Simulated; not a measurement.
# Be2Li2P2HfH2, r2SCAN: a self-consistent calculation at fixed positions

Program: an electronic-structure code (development build), plane waves with its own PAW datasets. The cell is a stack of two films. It was generated, and needn't be a real material.

## Input

Lengths are in Å, energies in eV and positions fractional. Keys for the starting density, mixing and convergence are left out.

```yaml
crystal:
  lattice:
    - [3.492199, -0.017431, 0.104254]
    - [-1.731004, -3.275763, -0.114224]
    - [0.283783, 0.195178, 9.837858]
  atoms:
    - { symbol: Be, position: [0.814921, 0.916185, 0.622425] }
    - { symbol: Be, position: [0.16908, 0.603049, 0.284473] }
    - { symbol: Li, position: [0.478212, 0.266298, 0.049659] }
    - { symbol: Li, position: [0.506904, 0.255773, 0.396992] }
    - { symbol: P, position: [0.816094, 0.91347, 0.208004] }
    - { symbol: P, position: [0.153872, 0.583792, 0.556548] }
    - { symbol: Hf, position: [0.521516, 0.37277, 0.839886] }
    - { symbol: H, position: [0.190107, 0.70136, 0.913141] }
    - { symbol: H, position: [0.858962, 0.024859, 0.7816] }
kpoints:
  mp_grid: { grid: [6, 6, 2], shift: [0.0, 0.0, 0.0] }
magnetization:
  spin_polarized: false
scf:
  occupations: { method: fermi_dirac }
  lower_state_search: "off"
hamiltonian:
  pseudopotentials: { kind: paw }
  xc: r2scan
total_charge: -1
basis:
  ecutwfc: 500
```

## Result

- Free energy: -17872.2022 eV per cell, -1985.8002 eV per atom (its zero depends on the PAW datasets)
- Energy extrapolated to zero smearing: -17872.1421 eV per cell
- Valence electrons: 49
- k-points at the start of the run: 40
- Spin: not polarised

Electrons near each atom are the smooth valence density's integral over a sphere (radii in Å: Be 1.31, Li 1.40, P 1.39, Hf 1.40, H 0.66). The spheres may overlap, only waves up to 11 Å⁻¹ are summed, and the values aren't ionic charges.

| Atom | Electrons |
|---|---|
| Be 1 | 2.31 |
| Be 2 | 2.14 |
| Li 3 | 3.37 |
| Li 4 | 3.00 |
| P 5 | 4.76 |
| P 6 | 4.75 |
| Hf 7 | 24.06 |
| H 8 | 0.66 |
| H 9 | 0.72 |

Long-wave Fourier components of the smooth valence density, as its integral over the cell times exp(-iG·r), in electrons:

| h k l | d, Å | Re | Im |
|---|---|---|---|
| 0 0 1 | 9.819 | 9.98 | 16.5 |
| 0 0 2 | 4.910 | -8.60 | 17.0 |
| 0 1 0 | 3.282 | -12.6 | -13.4 |
| 0 0 3 | 3.273 | -18.4 | 3.68 |
| 0 1 -1 | 3.150 | -14.8 | 3.68 |
| 1 0 0 | 3.095 | -18.1 | 2.41 |
| 0 1 1 | 3.077 | 4.55 | -18.7 |
| 1 -1 0 | 3.066 | 10.4 | -14.7 |
| 1 -1 1 | 2.986 | 17.4 | -0.96 |
| 1 0 1 | 2.980 | -11.0 | -10.7 |
| 1 0 -1 | 2.923 | -9.03 | 14.6 |
| 1 -1 -1 | 2.870 | -3.17 | -15.3 |
| 0 1 -2 | 2.780 | -9.66 | 13.7 |
| 1 -1 2 | 2.686 | 7.22 | 10.5 |

This state isn't known to be the ground state.
